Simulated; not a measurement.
# S8Mo6Yb, LDA: a self-consistent calculation at fixed positions

Program: an electronic-structure code (development build), plane waves with its own PAW datasets. The cell is strained, with displaced atoms. It was generated, and needn't be a real material.

## Input

Lengths are in Å, energies in eV and positions fractional. Keys for the starting density, mixing and convergence are left out.

```yaml
crystal:
  lattice:
    - [6.499768, -0.002461, 0.003104]
    - [0.068548, 6.637351, 0.037793]
    - [0.074086, 0.109461, 6.518454]
  atoms:
    - { symbol: S, position: [0.21591, 0.270676, 0.239634] }
    - { symbol: S, position: [0.77688, 0.786206, 0.758494] }
    - { symbol: S, position: [0.368969, 0.132201, 0.772294] }
    - { symbol: S, position: [0.786346, 0.396633, 0.135161] }
    - { symbol: S, position: [0.13366, 0.743626, 0.399571] }
    - { symbol: S, position: [0.611273, 0.880273, 0.259872] }
    - { symbol: S, position: [0.271593, 0.643369, 0.880218] }
    - { symbol: S, position: [0.858571, 0.247008, 0.620916] }
    - { symbol: Mo, position: [0.21486, 0.415479, 0.572389] }
    - { symbol: Mo, position: [0.572986, 0.241482, 0.427649] }
    - { symbol: Mo, position: [0.424609, 0.561623, 0.236356] }
    - { symbol: Mo, position: [0.773227, 0.586098, 0.436651] }
    - { symbol: Mo, position: [0.43669, 0.785492, 0.582752] }
    - { symbol: Mo, position: [0.598626, 0.440412, 0.76985] }
    - { symbol: Yb, position: [0.997086, 0.999838, 0.996716] }
kpoints:
  mp_grid: { grid: [3, 3, 3], shift: [0.0, 0.0, 0.5] }
magnetization:
  spin_polarized: false
scf:
  occupations: { method: fermi_dirac }
  lower_state_search: "off"
hamiltonian:
  pseudopotentials: { kind: paw }
  xc: lda
basis:
  ecutwfc: 420
```

## Result

- Free energy: -49587.1524 eV per cell, -3305.8102 eV per atom (its zero depends on the PAW datasets)
- Energy extrapolated to zero smearing: -49586.9809 eV per cell
- Valence electrons: 156
- k-points at the start of the run: 14
- Spin: not polarised

Electrons near each atom are the smooth valence density's integral over a sphere (radii in Å: S 1.32, Mo 1.40, Yb 1.40). The spheres may overlap, only waves up to 11 Å⁻¹ are summed, and the values aren't ionic charges.

| Atom | Electrons |
|---|---|
| S 1 | 5.47 |
| S 2 | 5.43 |
| S 3 | 5.38 |
| S 4 | 5.42 |
| S 5 | 5.54 |
| S 6 | 5.47 |
| S 7 | 5.45 |
| S 8 | 5.65 |
| Mo 9 | 12.83 |
| Mo 10 | 12.97 |
| Mo 11 | 12.97 |
| Mo 12 | 13.02 |
| Mo 13 | 12.95 |
| Mo 14 | 12.88 |
| Yb 15 | 21.97 |

Long-wave Fourier components of the smooth valence density, as the integral over the cell of the density times exp(-iG·r), in electrons:

| h k l | d, Å | Re | Im |
|---|---|---|---|
| 0 1 0 | 6.636 | -18.3 | 0.55 |
| 0 0 1 | 6.518 | -19.1 | 1.85 |
| 1 0 0 | 6.499 | -15.1 | 2.41 |
| 0 1 1 | 4.703 | 29.7 | 2.96 |
| 1 1 0 | 4.666 | 28.1 | -2.72 |
| 1 0 1 | 4.629 | 28.6 | -0.90 |
| 1 -1 0 | 4.621 | 24.1 | 1.21 |
| 0 1 -1 | 4.598 | 26.8 | -3.03 |
| 1 0 -1 | 4.576 | 26.4 | -1.44 |
| 1 1 1 | 3.838 | 28.0 | 0.33 |
| 1 -1 -1 | 3.783 | 21.4 | 1.03 |
| 1 -1 1 | 3.756 | 25.1 | 0.13 |
| 1 1 -1 | 3.751 | 21.8 | -0.64 |
| 0 2 0 | 3.318 | 9.97 | 4.34 |

This state isn't known to be the ground state.
